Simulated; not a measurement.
# Sr2I6, a composed functional: a self-consistent calculation at fixed positions

Program: an electronic-structure code (development build), plane waves with its own PAW datasets. The cell is a known structure type with other elements put in, at an estimated volume. It was generated, and needn't be a real material.

## Input

Lengths are in Å, energies in eV and positions fractional. Keys for the starting density, mixing and convergence are left out.

```yaml
crystal:
  lattice:
    - [3.712774, 6.430709, 0.0]
    - [-3.712774, 6.430709, 0.0]
    - [0.0, 0.0, 6.800778]
  atoms:
    - { symbol: Sr, position: [0.0, 0.0, 0.0] }
    - { symbol: Sr, position: [0.0, 0.0, 0.5] }
    - { symbol: I, position: [0.325, 0.675, 0.25] }
    - { symbol: I, position: [0.325, 0.0, 0.75] }
    - { symbol: I, position: [0.0, 0.325, 0.25] }
    - { symbol: I, position: [0.675, 0.325, 0.75] }
    - { symbol: I, position: [0.675, 0.0, 0.25] }
    - { symbol: I, position: [0.0, 0.675, 0.75] }
kpoints:
  mp_grid: { grid: [2, 2, 2], shift: [0, 0, 0] }
magnetization:
  spin_polarized: false
scf:
  occupations: { method: fermi_dirac }
hamiltonian:
  pseudopotentials: { kind: paw }
  xc: { exchange: pbesol, correlation: pbesol, exx: { coeff: 0.125 } }
basis:
  ecutwfc: 420
```

## Result

The hybrid ran on the mesh above. Its free energy and density were then corrected to a 3×3×3 mesh, by adding the change that a PBEsol run showed between the two meshes.

- Free energy: -51680.5250 eV per cell, -6460.0656 eV per atom (its zero depends on the PAW datasets)
- Valence electrons: 122
- k-points at the start of the run: 4
- Spin: not polarised

Electrons near each atom are the smooth valence density's integral over a sphere (radii in Å: Sr 1.40, I 1.40). The spheres may overlap, only waves up to 11 Å⁻¹ are summed, and the values aren't ionic charges.

| Atom | Electrons |
|---|---|
| Sr 1 | 8.30 |
| Sr 2 | 8.30 |
| I 3 | 15.11 |
| I 4 | 15.11 |
| I 5 | 15.11 |
| I 6 | 15.11 |
| I 7 | 15.11 |
| I 8 | 15.11 |

Long-wave Fourier components of the smooth valence density, as its integral over the cell times exp(-iG·r), in electrons:

| h k l | d, Å | Re | Im |
|---|---|---|---|
| 0 1 0 | 6.431 | 18.9 | 0.00 |
| 1 1 0 | 6.431 | 18.9 | 0.00 |
| 1 0 0 | 6.431 | 18.9 | 0.00 |
| 1 2 0 | 3.713 | -23.9 | 0.00 |
| 1 -1 0 | 3.713 | -23.9 | 0.00 |
| 2 1 0 | 3.713 | -23.9 | 0.00 |
| 0 0 2 | 3.400 | -56.4 | 0.00 |
| 1 2 1 | 3.259 | 56.0 | 0.00 |
| 1 2 -1 | 3.259 | -56.0 | 0.00 |
| 1 -1 1 | 3.259 | 56.0 | 0.00 |
| 1 -1 -1 | 3.259 | -56.0 | 0.00 |
| 2 1 1 | 3.259 | -56.0 | 0.00 |
| 2 1 -1 | 3.259 | 56.0 | 0.00 |
| 0 2 0 | 3.215 | 6.17 | 0.00 |

This state isn't known to be the ground state.
